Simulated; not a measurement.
# O6W2, LDA with spin-orbit coupling: a self-consistent calculation at fixed positions

Program: an electronic-structure code (development build), plane waves with its own PAW datasets. The cell is strained, with displaced atoms. It was generated, and needn't be a real material.

## Input

Lengths are in Å, energies in eV and positions fractional. Keys for the starting density, mixing and convergence are left out.

```yaml
crystal:
  lattice:
    - [5.74762978, -0.10098441, -0.01848184]
    - [-0.10098441, 5.69386795, -0.15168353]
    - [-0.01245313, -0.1022049, 3.69325995]
  atoms:
    - { symbol: O, position: [0.25637317, 0.26312518, 0.48400372] }
    - { symbol: O, position: [0.75040093, 0.7610894, 0.51061803] }
    - { symbol: W, position: [0.25501932, 0.24350404, 0.9418491], spin: 1, spin_axis: [-0.00337, -0.02766, 0.99961] }
    - { symbol: W, position: [0.74725986, 0.74386521, 0.05290365], spin: 1, spin_axis: [-0.00337, -0.02766, 0.99961] }
    - { symbol: O, position: [0.00123804, 0.989699, 0.98938558] }
    - { symbol: O, position: [0.49444874, 0.99338438, 0.98552785] }
    - { symbol: O, position: [0.51453285, 0.50221923, 0.00047913] }
    - { symbol: O, position: [0.99595796, 0.49595671, 0.99631377] }
kpoints:
  mp_grid: { grid: [3, 3, 5], shift: [0.0, 0.0, 0.5] }
magnetization:
  noncollinear: true
  spin_orbit: true
scf:
  occupations: { method: fermi_dirac }
hamiltonian:
  pseudopotentials: { kind: paw_fr }
  xc: lda
basis:
  ecutwfc: 420
```

## Result

- Free energy: -23637.9650 eV per cell, -2954.7456 eV per atom (its zero depends on the PAW datasets)
- Energy extrapolated to zero smearing: -23637.9551 eV per cell
- Valence electrons: 64
- k-points at the start of the run: 45
- Spin: spinor wavefunctions, with every site's spin moment under 0.01 μB

Electrons near each atom are the smooth valence density's integral over a sphere (radii in Å: O 0.95, W 1.40). The spheres may overlap, only waves up to 11 Å⁻¹ are summed, and the values aren't ionic charges.

| Atom | Electrons |
|---|---|
| O 1 | 5.89 |
| O 2 | 5.91 |
| W 3 | 13.15 |
| W 4 | 13.45 |
| O 5 | 5.62 |
| O 6 | 5.58 |
| O 7 | 5.68 |
| O 8 | 5.56 |

Long-wave Fourier components of the smooth valence density, as its integral over the cell times exp(-iG·r), in electrons:

| h k l | d, Å | Re | Im |
|---|---|---|---|
| 1 0 0 | 5.745 | -0.69 | 0.44 |
| 0 1 0 | 5.685 | -0.06 | 0.56 |
| 1 -1 0 | 4.115 | 28.6 | -1.06 |
| 1 1 0 | 3.971 | -28.1 | -0.53 |
| 0 0 1 | 3.689 | 26.0 | 0.97 |
| 0 1 -1 | 3.175 | -4.37 | -0.39 |
| 1 0 -1 | 3.116 | -4.50 | 0.42 |
| 1 0 1 | 3.093 | 4.19 | 0.39 |
| 0 1 1 | 3.020 | 4.21 | 1.35 |
| 2 0 0 | 2.872 | -4.91 | 0.22 |
| 0 2 0 | 2.842 | -4.70 | 1.18 |
| 1 -1 1 | 2.794 | 3.92 | -1.83 |
| 1 1 -1 | 2.763 | -3.63 | -1.69 |
| 1 -1 -1 | 2.702 | 3.42 | -1.43 |

This state isn't known to be the ground state.
